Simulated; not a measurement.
# IrTe6Ba, PBE: a self-consistent calculation at fixed positions

Program: an electronic-structure code (development build), plane waves with its own PAW datasets. The cell is a known structure type with other elements put in, then strained and with its atoms displaced. It was generated, and needn't be a real material.

## Input

Lengths are in Å, energies in eV and positions fractional. Keys for the starting density, mixing and convergence are left out.

```yaml
crystal:
  lattice:
    - [4.83675, 2.659541, 3.16137]
    - [-4.701438, 2.453819, 3.136175]
    - [-0.110504, -5.392725, 3.394505]
  atoms:
    - { symbol: Ir, position: [0.977371, 0.006447, 0.016091] }
    - { symbol: Te, position: [0.236555, 0.358608, 0.985104] }
    - { symbol: Te, position: [0.927623, 0.203158, 0.31544] }
    - { symbol: Te, position: [0.333102, 0.971979, 0.282545] }
    - { symbol: Te, position: [0.802362, 0.673061, 0.068223] }
    - { symbol: Te, position: [0.089682, 0.776822, 0.662334] }
    - { symbol: Te, position: [0.677772, 0.075966, 0.728623] }
    - { symbol: Ba, position: [0.485995, 0.535691, 0.516321] }
kpoints:
  mp_grid: { grid: [3, 3, 3], shift: [0.5, 0.5, 0.0] }
magnetization:
  spin_polarized: false
scf:
  occupations: { method: gaussian, width: 0.2038 }
  lower_state_search: "off"
hamiltonian:
  pseudopotentials: { kind: paw }
  xc: pbe
basis:
  ecutwfc: 420
```

## Result

- Free energy: -59764.5866 eV per cell, -7470.5733 eV per atom (its zero depends on the PAW datasets)
- Energy extrapolated to zero smearing: -59764.5305 eV per cell
- Valence electrons: 123
- k-points at the start of the run: 14
- Spin: not polarised

Electrons near each atom are the smooth valence density's integral over a sphere (radii in Å: Ir 1.40, Te 1.40, Ba 1.40). The spheres may overlap, only waves up to 11 Å⁻¹ are summed, and the values aren't ionic charges.

| Atom | Electrons |
|---|---|
| Ir 1 | 16.73 |
| Te 2 | 14.11 |
| Te 3 | 14.26 |
| Te 4 | 14.06 |
| Te 5 | 14.36 |
| Te 6 | 14.01 |
| Te 7 | 14.09 |
| Ba 8 | 7.38 |

Long-wave Fourier components of the smooth valence density, as its integral over the cell times exp(-iG·r), in electrons:

| h k l | d, Å | Re | Im |
|---|---|---|---|
| 0 0 1 | 6.324 | 16.4 | -5.86 |
| 1 0 0 | 6.239 | 24.1 | -0.13 |
| 0 1 0 | 6.066 | 24.5 | -0.95 |
| 1 -1 0 | 4.766 | 11.8 | 2.63 |
| 1 0 -1 | 4.714 | 20.8 | 6.98 |
| 0 1 -1 | 4.540 | 7.67 | -0.02 |
| 0 1 1 | 4.231 | -8.51 | -5.28 |
| 1 0 1 | 4.211 | 10.4 | -1.28 |
| 1 1 0 | 4.026 | 8.45 | 6.13 |
| 1 -1 -1 | 3.863 | 28.2 | 10.1 |
| 1 -1 1 | 3.751 | 27.5 | -4.18 |
| 1 1 -1 | 3.596 | 18.2 | -0.25 |
| 1 1 1 | 3.226 | -48.5 | 11.0 |
| 0 0 2 | 3.162 | 0.34 | -8.83 |

This state isn't known to be the ground state.
